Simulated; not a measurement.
# FeCr, PBE with spin-orbit coupling: a self-consistent calculation at fixed positions

Program: an electronic-structure code (development build), plane waves with its own PAW datasets. The cell is a known structure type with other elements put in, at an estimated volume. It was generated, and needn't be a real material.

## Input

Lengths are in Å, energies in eV and positions fractional. Keys for the starting density, mixing and convergence are left out.

```yaml
crystal:
  lattice:
    - [2.54275466, 0.0, 0.0]
    - [-1.27137733, 2.20209013, 0.0]
    - [0.0, 0.0, 4.11926255]
  atoms:
    - { symbol: Fe, position: [0.333333333, 0.666666667, 0.25], spin: 3.37, spin_axis: [0.0, 0.0, 1.0] }
    - { symbol: Cr, position: [0.666666667, 0.333333333, 0.75], spin: 2.52, spin_axis: [0.86603, 0.0, -0.5] }
kpoints:
  mp_grid: { grid: [8, 8, 5], shift: [0.0, 0.0, 0.0] }
magnetization:
  noncollinear: true
  spin_orbit: true
scf:
  occupations: { method: fermi_dirac, width: 0.0612 }
hamiltonian:
  pseudopotentials: { kind: paw_fr }
  xc: pbe
basis:
  ecutwfc: 420
```

## Result

The moments were held by a constraint that the input above leaves out: spin_locking {"lock_directions": true}.

- Free energy: -7858.1813 eV per cell, -3929.0907 eV per atom (its zero depends on the PAW datasets)
- Energy extrapolated to zero smearing: -7858.1637 eV per cell
- Valence electrons: 30
- k-points at the start of the run: 180
- Spin: spinor wavefunctions, with every site's spin moment under 0.01 μB

Electrons near each atom are the smooth valence density's integral over a sphere (radii in Å: Fe 1.40, Cr 1.40). The spheres may overlap, only waves up to 11 Å⁻¹ are summed, and the values aren't ionic charges.

| Atom | Electrons |
|---|---|
| Fe 1 | 16.15 |
| Cr 2 | 13.89 |

Long-wave Fourier components of the smooth valence density, as its integral over the cell times exp(-iG·r), in electrons:

| h k l | d, Å | Re | Im |
|---|---|---|---|
| 0 0 1 | 4.119 | 0.00 | -2.09 |
| 1 0 0 | 2.202 | -8.19 | -1.66 |
| 1 -1 0 | 2.202 | -8.19 | 1.66 |
| 0 1 0 | 2.202 | -8.19 | 1.66 |
| 0 0 2 | 2.060 | -15.3 | 0.00 |
| 1 0 1 | 1.942 | -12.5 | 0.88 |
| 1 0 -1 | 1.942 | 12.5 | -0.88 |
| 1 -1 1 | 1.942 | 12.5 | 0.88 |
| 1 -1 -1 | 1.942 | -12.5 | -0.88 |
| 0 1 1 | 1.942 | 12.5 | 0.88 |
| 0 1 -1 | 1.942 | -12.5 | -0.88 |
| 1 0 2 | 1.504 | 5.21 | 1.24 |
| 1 0 -2 | 1.504 | 5.21 | 1.24 |
| 1 -1 2 | 1.504 | 5.21 | -1.24 |
